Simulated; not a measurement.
# Pt8Yb6, PBE: a self-consistent calculation at fixed positions

Program: an electronic-structure code (development build), plane waves with its own PAW datasets. The cell matches entry 1522650 of the Crystallography Open Database, at 0.961 times its volume per atom.

## Input

Lengths are in Å, energies in eV and positions fractional. Keys for the starting density, mixing and convergence are left out.

```yaml
crystal:
  lattice:
    - [6.35815443, 3.67088697, 1.85133394]
    - [-6.35815443, 3.67088697, 1.85133394]
    - [0.0, -7.34176408, 1.85133394]
  atoms:
    - { symbol: Pt, position: [0.0, 0.0, 0.0] }
    - { symbol: Pt, position: [0.551, 0.223, 0.06] }
    - { symbol: Pt, position: [0.06, 0.551, 0.223] }
    - { symbol: Pt, position: [0.223, 0.06, 0.551] }
    - { symbol: Pt, position: [0.449, 0.777, 0.94] }
    - { symbol: Pt, position: [0.94, 0.449, 0.777] }
    - { symbol: Pt, position: [0.777, 0.94, 0.449] }
    - { symbol: Yb, position: [0.281, 0.404, 0.026] }
    - { symbol: Yb, position: [0.026, 0.281, 0.404] }
    - { symbol: Yb, position: [0.404, 0.026, 0.281] }
    - { symbol: Yb, position: [0.719, 0.596, 0.974] }
    - { symbol: Yb, position: [0.974, 0.719, 0.596] }
    - { symbol: Yb, position: [0.596, 0.974, 0.719] }
    - { symbol: Pt, position: [0.5, 0.5, 0.5] }
kpoints:
  mp_grid: { grid: [4, 4, 4], shift: [0.0, 0.0, 0.0] }
magnetization:
  spin_polarized: true
scf:
  occupations: { method: fermi_dirac, width: 0.1079 }
hamiltonian:
  pseudopotentials: { kind: paw }
  xc: pbe
basis:
  ecutwfc: 420
```

## Result

- Free energy: -182966.7971 eV per cell, -13069.0569 eV per atom (its zero depends on the PAW datasets)
- Energy extrapolated to zero smearing: -182966.2515 eV per cell
- Valence electrons: 288
- k-points at the start of the run: 14
- Spin: collinear

Electrons near each atom are the smooth valence density's integral over a sphere (radii in Å: Pt 1.40, Yb 1.40). The spheres may overlap, only waves up to 11 Å⁻¹ are summed, and the values aren't ionic charges. The spin moments are the program's own, from other spheres that don't overlap.

| Atom | Electrons | Spin moment, μB |
|---|---|---|
| Pt 1 | 17.17 | 0.01 |
| Pt 2 | 17.12 | 0.01 |
| Pt 3 | 17.12 | 0.01 |
| Pt 4 | 17.12 | 0.01 |
| Pt 5 | 17.12 | 0.01 |
| Pt 6 | 17.12 | 0.01 |
| Pt 7 | 17.12 | 0.01 |
| Yb 8 | 22.27 | 0.24 |
| Yb 9 | 22.27 | 0.24 |
| Yb 10 | 22.27 | 0.24 |
| Yb 11 | 22.27 | 0.24 |
| Yb 12 | 22.27 | 0.24 |
| Yb 13 | 22.27 | 0.24 |
| Pt 14 | 17.08 | 0.01 |

Long-wave Fourier components of the smooth valence density, as its integral over the cell times exp(-iG·r), in electrons:

| h k l | d, Å | Re | Im |
|---|---|---|---|
| 1 -1 0 | 6.358 | 0.07 | 0.00 |
| 0 1 -1 | 6.358 | 0.07 | 0.00 |
| 1 0 -1 | 6.358 | 0.07 | 0.00 |
| 1 0 0 | 4.959 | 3.17 | 0.00 |
| 0 0 1 | 4.959 | 3.17 | 0.00 |
| 0 1 0 | 4.959 | 3.17 | 0.00 |
| 1 -1 1 | 3.910 | 3.52 | 0.00 |
| 1 1 -1 | 3.910 | 3.52 | 0.00 |
| 1 -1 -1 | 3.910 | 3.52 | 0.00 |
| 2 -1 -1 | 3.671 | -1.56 | 0.00 |
| 1 -2 1 | 3.671 | -1.56 | 0.00 |
| 1 1 -2 | 3.671 | -1.56 | 0.00 |
| 2 -1 0 | 3.331 | 8.26 | 0.00 |
| 0 1 -2 | 3.331 | -28.2 | 0.00 |

This state isn't known to be the ground state.
